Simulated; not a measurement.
# ScNi2I2, revPBE0: a self-consistent calculation at fixed positions

Program: an electronic-structure code (development build), plane waves with its own PAW datasets. The cell is a known structure type with other elements put in, at an estimated volume. It was generated, and needn't be a real material.

## Input

Lengths are in Å, energies in eV and positions fractional. Keys for the starting density, mixing and convergence are left out.

```yaml
crystal:
  lattice:
    - [0.0, 4.492763, 0.0]
    - [4.492763, 0.0, 0.0]
    - [2.246381, 2.246381, -5.736727]
  atoms:
    - { symbol: Sc, position: [0.0, 0.0, 0.0] }
    - { symbol: Ni, position: [0.75, 0.25, 0.5] }
    - { symbol: Ni, position: [0.25, 0.75, 0.5] }
    - { symbol: I, position: [0.375, 0.375, 0.25] }
    - { symbol: I, position: [0.625, 0.625, 0.75] }
kpoints:
  mp_grid: { grid: [3, 3, 2], shift: [0, 0, 0] }
magnetization:
  spin_polarized: false
scf:
  occupations: { method: fermi_dirac, width: 0.0143 }
hamiltonian:
  pseudopotentials: { kind: paw }
  xc: revpbe0
basis:
  ecutwfc: 420
```

## Result

The hybrid ran on the mesh above. Its free energy and density were then corrected to a 4×4×3 mesh, by adding the change that a revPBE run showed between the two meshes.

- Free energy: -28859.8149 eV per cell, -5771.9630 eV per atom (its zero depends on the PAW datasets)
- Valence electrons: 81
- k-points at the start of the run: 8
- Spin: not polarised

Electrons near each atom are the smooth valence density's integral over a sphere (radii in Å: Sc 1.40, Ni 1.38, I 1.40). The spheres may overlap, only waves up to 11 Å⁻¹ are summed, and the values aren't ionic charges.

| Atom | Electrons |
|---|---|
| Sc 1 | 9.11 |
| Ni 2 | 17.49 |
| Ni 3 | 17.49 |
| I 4 | 15.20 |
| I 5 | 15.20 |

Long-wave Fourier components of the smooth valence density, as its integral over the cell times exp(-iG·r), in electrons:

| h k l | d, Å | Re | Im |
|---|---|---|---|
| 0 0 1 | 5.737 | -24.3 | 0.00 |
| 0 1 0 | 4.184 | -10.2 | 0.00 |
| 0 1 1 | 4.184 | -10.2 | 0.00 |
| 1 0 0 | 4.184 | -10.2 | 0.00 |
| 1 0 1 | 4.184 | -10.2 | 0.00 |
| 1 1 1 | 3.177 | -0.66 | 0.00 |
| 1 -1 0 | 3.177 | -0.68 | 0.00 |
| 0 1 2 | 2.912 | 19.8 | 0.00 |
| 0 1 -1 | 2.912 | 19.8 | 0.00 |
| 1 0 2 | 2.912 | 19.8 | 0.00 |
| 1 0 -1 | 2.912 | 19.8 | 0.00 |
| 0 0 2 | 2.868 | 13.5 | 0.00 |
| 1 1 0 | 2.779 | 32.2 | 0.00 |
| 1 1 2 | 2.779 | 32.2 | 0.00 |

This state isn't known to be the ground state.
